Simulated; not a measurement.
# Ho2N2, r2SCAN +U: a self-consistent calculation at fixed positions

Program: an electronic-structure code (development build), plane waves with its own PAW datasets. The cell is a known structure type with other elements put in, at an estimated volume. It was generated, and needn't be a real material.

## Input

Lengths are in Å, energies in eV and positions fractional. Keys for the starting density, mixing and convergence are left out.

```yaml
crystal:
  lattice:
    - [0.0, 2.431094, 2.431094]
    - [2.431094, 0.0, 2.431094]
    - [4.862188, 4.862188, 0.0]
  atoms:
    - { symbol: Ho, position: [0.0, 0.0, 0.0], spin: 4.0 }
    - { symbol: Ho, position: [0.0, 0.0, 0.5], spin: 4.0 }
    - { symbol: "N", position: [0.5, 0.5, 0.25] }
    - { symbol: "N", position: [0.5, 0.5, 0.75] }
kpoints:
  mp_grid: { grid: [6, 6, 3], shift: [0.0, 0.0, 0.5] }
magnetization:
  spin_polarized: true
scf:
  occupations: { method: fermi_dirac }
hamiltonian:
  pseudopotentials: { kind: paw }
  xc: r2scan
  hubbard:
    projectors: all-electron-ortho-atomic
    sites: [{ species: Ho, l: f, u_eff: 5.38 }]
basis:
  ecutwfc: 500
```

## Result

- Free energy: -23441.0068 eV per cell, -5860.2517 eV per atom (its zero depends on the PAW datasets)
- Energy extrapolated to zero smearing: -23441.0064 eV per cell
- Valence electrons: 52
- k-points at the start of the run: 56 (the crystal's symmetry wasn't imposed)
- Spin: collinear
- Total spin moment of the cell: about 8.0 μB

Electrons near each atom are the smooth valence density's integral over a sphere (radii in Å: Ho 1.40, N 1.02). The spheres may overlap, only waves up to 11 Å⁻¹ are summed, and the values aren't ionic charges. The spin moments are the program's own, from other spheres that don't overlap.

| Atom | Electrons | Spin moment, μB |
|---|---|---|
| Ho 1 | 18.93 | 3.99 |
| Ho 2 | 18.93 | 3.99 |
| N 3 | 4.89 | -0.07 |
| N 4 | 4.89 | -0.07 |

Long-wave Fourier components of the smooth valence density, as its integral over the cell times exp(-iG·r), in electrons:

| h k l | d, Å | Re | Im |
|---|---|---|---|
| 0 0 2 | 2.807 | 18.9 | 0.00 |
| 0 1 0 | 2.807 | 18.9 | 0.00 |
| 1 1 2 | 2.807 | 18.9 | 0.00 |
| 1 0 0 | 2.807 | 18.9 | 0.00 |
| 0 1 2 | 2.431 | 28.5 | 0.00 |
| 1 0 2 | 2.431 | 28.5 | 0.00 |
| 1 1 0 | 2.431 | 28.5 | 0.00 |
| 1 1 4 | 1.719 | 17.8 | 0.00 |
| 1 -1 0 | 1.719 | 17.8 | 0.00 |
| 0 1 -2 | 1.719 | 17.8 | 0.00 |
| 1 0 -2 | 1.719 | 17.8 | 0.00 |
| 1 2 2 | 1.719 | 17.8 | 0.00 |
| 2 1 2 | 1.719 | 17.8 | 0.00 |
| 0 2 2 | 1.466 | 9.53 | 0.00 |

This state isn't known to be the ground state. An open f shell has many self-consistent states, and a run often ends in a higher one.
